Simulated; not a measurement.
# TmRh2Ge2, r2SCAN: a self-consistent calculation at fixed positions

Program: an electronic-structure code (development build), plane waves with its own PAW datasets. The cell is strained, with displaced atoms. It was generated, and needn't be a real material.

## Input

Lengths are in Å, energies in eV and positions fractional. Keys for the starting density, mixing and convergence are left out.

```yaml
crystal:
  lattice:
    - [-0.05364, 4.164524, 0.045171]
    - [4.14373, -0.05364, 0.033257]
    - [2.00359, 1.999137, -5.094778]
  atoms:
    - { symbol: Tm, position: [0.987541, 0.011689, 0.012435] }
    - { symbol: Rh, position: [0.751453, 0.248425, 0.521049] }
    - { symbol: Rh, position: [0.218356, 0.707709, 0.516737] }
    - { symbol: Ge, position: [0.353178, 0.382772, 0.241932] }
    - { symbol: Ge, position: [0.651823, 0.599364, 0.723307] }
kpoints:
  mp_grid: { grid: [5, 5, 4], shift: [0.0, 0.0, 0.5] }
magnetization:
  spin_polarized: false
scf:
  occupations: { method: fermi_dirac, width: 0.063 }
  lower_state_search: standard
hamiltonian:
  pseudopotentials: { kind: paw }
  xc: r2scan
basis:
  ecutwfc: 500
```

## Result

- Free energy: -34361.6292 eV per cell, -6872.3258 eV per atom (its zero depends on the PAW datasets)
- Energy extrapolated to zero smearing: -34361.5461 eV per cell
- Valence electrons: 85
- k-points at the start of the run: 50
- Spin: not polarised

Electrons near each atom are the smooth valence density's integral over a sphere (radii in Å: Tm 1.40, Rh 1.40, Ge 1.40). The spheres may overlap, only waves up to 11 Å⁻¹ are summed, and the values aren't ionic charges.

| Atom | Electrons |
|---|---|
| Tm 1 | 20.84 |
| Rh 2 | 16.69 |
| Rh 3 | 16.61 |
| Ge 4 | 13.31 |
| Ge 5 | 13.91 |

Long-wave Fourier components of the smooth valence density, as its integral over the cell times exp(-iG·r), in electrons:

| h k l | d, Å | Re | Im |
|---|---|---|---|
| 0 0 1 | 5.133 | -10.4 | 1.73 |
| 1 0 0 | 3.888 | 7.51 | 1.85 |
| 0 1 0 | 3.864 | -2.48 | -2.75 |
| 1 0 1 | 3.828 | -2.00 | -1.49 |
| 0 1 1 | 3.820 | 8.64 | -4.72 |
| 1 -1 0 | 2.975 | 12.8 | 1.94 |
| 1 1 1 | 2.899 | 14.1 | -0.60 |
| 1 0 -1 | 2.672 | 27.8 | 0.02 |
| 0 1 -1 | 2.660 | 28.9 | -0.02 |
| 0 1 2 | 2.617 | 25.6 | 1.07 |
| 1 0 2 | 2.615 | 28.8 | 0.96 |
| 1 -1 -1 | 2.579 | 27.1 | 5.70 |
| 1 -1 1 | 2.570 | 36.0 | -1.78 |
| 0 0 2 | 2.566 | 14.8 | -10.4 |

This state isn't known to be the ground state.
